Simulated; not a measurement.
# BaAg2Ge2, r2SCAN: a self-consistent calculation at fixed positions

Program: an electronic-structure code (development build), plane waves with its own PAW datasets. The cell is a known structure type with other elements put in, at an estimated volume. It was generated, and needn't be a real material.

## Input

Lengths are in Å, energies in eV and positions fractional. Keys for the starting density, mixing and convergence are left out.

```yaml
crystal:
  lattice:
    - [0.0, 4.587991, 0.0]
    - [4.587991, 0.0, 0.0]
    - [2.293996, 2.293996, -5.413066]
  atoms:
    - { symbol: Ba, position: [0.0, 0.0, 0.0] }
    - { symbol: Ag, position: [0.75, 0.25, 0.5] }
    - { symbol: Ag, position: [0.25, 0.75, 0.5] }
    - { symbol: Ge, position: [0.376, 0.376, 0.248] }
    - { symbol: Ge, position: [0.624, 0.624, 0.752] }
kpoints:
  mp_grid: { grid: [4, 4, 4], shift: [0.0, 0.0, 0.0] }
magnetization:
  spin_polarized: false
scf:
  occupations: { method: fermi_dirac }
  lower_state_search: "off"
hamiltonian:
  pseudopotentials: { kind: paw }
  xc: r2scan
basis:
  ecutwfc: 500
```

## Result

- Free energy: -29779.9703 eV per cell, -5955.9941 eV per atom (its zero depends on the PAW datasets)
- Energy extrapolated to zero smearing: -29779.9449 eV per cell
- Valence electrons: 76
- k-points at the start of the run: 13
- Spin: not polarised

Electrons near each atom are the smooth valence density's integral over a sphere (radii in Å: Ba 1.40, Ag 1.40, Ge 1.40). The spheres may overlap, only waves up to 11 Å⁻¹ are summed, and the values aren't ionic charges.

| Atom | Electrons |
|---|---|
| Ba 1 | 7.39 |
| Ag 2 | 18.17 |
| Ag 3 | 18.17 |
| Ge 4 | 12.92 |
| Ge 5 | 12.92 |

Long-wave Fourier components of the smooth valence density, as its integral over the cell times exp(-iG·r), in electrons:

| h k l | d, Å | Re | Im |
|---|---|---|---|
| 0 0 1 | 5.413 | -26.0 | 0.00 |
| 0 1 1 | 4.224 | -10.7 | 0.00 |
| 1 0 1 | 4.224 | -10.7 | 0.00 |
| 0 1 0 | 4.224 | -10.7 | 0.00 |
| 1 0 0 | 4.224 | -10.7 | 0.00 |
| 1 1 1 | 3.244 | -2.62 | 0.00 |
| 1 -1 0 | 3.244 | -2.62 | 0.00 |
| 0 1 2 | 2.836 | 16.0 | 0.00 |
| 1 0 2 | 2.836 | 16.0 | 0.00 |
| 0 1 -1 | 2.836 | 16.0 | 0.00 |
| 1 0 -1 | 2.836 | 16.0 | 0.00 |
| 1 1 0 | 2.783 | 27.0 | 0.00 |
| 1 1 2 | 2.783 | 27.0 | 0.00 |
| 1 -1 1 | 2.783 | 27.0 | 0.00 |

This state isn't known to be the ground state.
